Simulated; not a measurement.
# Pd3Ca3Pb3PCuHf, PBEsol: a self-consistent calculation at fixed positions

Program: an electronic-structure code (development build), plane waves with its own PAW datasets. The cell is a stack of two films. It was generated, and needn't be a real material.

## Input

Lengths are in Å, energies in eV and positions fractional. Keys for the starting density, mixing and convergence are left out.

```yaml
crystal:
  lattice:
    - [6.94842, 0.023672, -0.016104]
    - [0.012984, 3.883391, 0.019095]
    - [-0.025149, 0.054363, 10.495039]
  atoms:
    - { symbol: Pd, position: [0.803044, 0.590194, 0.324093] }
    - { symbol: Pd, position: [0.314866, 0.619744, 0.563205] }
    - { symbol: Ca, position: [0.995464, 0.094759, 0.508576] }
    - { symbol: Ca, position: [0.520168, 0.100903, 0.370001] }
    - { symbol: Ca, position: [0.913886, 0.121031, 0.090519] }
    - { symbol: Pb, position: [0.180135, 0.584073, 0.27881] }
    - { symbol: Pb, position: [0.684922, 0.618323, 0.607536] }
    - { symbol: Pb, position: [0.569877, 0.601419, 0.086006] }
    - { symbol: Pd, position: [0.316044, 0.111165, 0.091856] }
    - { symbol: P, position: [0.0867, 0.424768, 0.896845] }
    - { symbol: Cu, position: [0.49086, 0.433228, 0.903147] }
    - { symbol: Hf, position: [0.865877, 0.907017, 0.815064] }
kpoints:
  mp_grid: { grid: [3, 5, 2], shift: [0.5, 0.0, 0.5] }
magnetization:
  spin_polarized: false
scf:
  occupations: { method: fermi_dirac, width: 0.0145 }
  lower_state_search: "off"
hamiltonian:
  pseudopotentials: { kind: paw }
  xc: pbesol
basis:
  ecutwfc: 420
```

## Result

- Free energy: -84292.8482 eV per cell, -7024.4040 eV per atom (its zero depends on the PAW datasets)
- Energy extrapolated to zero smearing: -84292.8480 eV per cell
- Valence electrons: 176
- k-points at the start of the run: 15
- Spin: not polarised

Electrons near each atom are the smooth valence density's integral over a sphere (radii in Å: Pd 1.40, Ca 1.40, Pb 1.40, P 1.39, Cu 1.40, Hf 1.40). The spheres may overlap, only waves up to 11 Å⁻¹ are summed, and the values aren't ionic charges.

| Atom | Electrons |
|---|---|
| Pd 1 | 17.35 |
| Pd 2 | 17.19 |
| Ca 3 | 8.54 |
| Ca 4 | 8.55 |
| Ca 5 | 8.64 |
| Pb 6 | 12.16 |
| Pb 7 | 12.23 |
| Pb 8 | 12.52 |
| Pd 9 | 17.39 |
| P 10 | 4.46 |
| Cu 11 | 18.70 |
| Hf 12 | 23.87 |

Long-wave Fourier components of the smooth valence density, as its integral over the cell times exp(-iG·r), in electrons:

| h k l | d, Å | Re | Im |
|---|---|---|---|
| 0 0 1 | 10.495 | 10.3 | -4.80 |
| 1 0 0 | 6.948 | -9.60 | 11.0 |
| 1 0 -1 | 5.806 | 3.64 | -3.30 |
| 1 0 1 | 5.781 | -24.6 | 1.93 |
| 0 0 2 | 5.247 | 7.54 | 6.29 |
| 1 0 -2 | 4.197 | 0.35 | -30.1 |
| 1 0 2 | 4.178 | -45.2 | -9.62 |
| 0 1 0 | 3.883 | -18.3 | 15.5 |
| 0 1 1 | 3.654 | 1.89 | -12.1 |
| 0 1 -1 | 3.630 | 19.7 | -26.3 |
| 0 0 3 | 3.498 | -11.1 | 9.62 |
| 2 0 0 | 3.474 | -4.05 | 30.4 |
| 1 1 0 | 3.400 | 12.9 | 9.64 |
| 1 -1 0 | 3.380 | 43.5 | -1.97 |

This state isn't known to be the ground state.
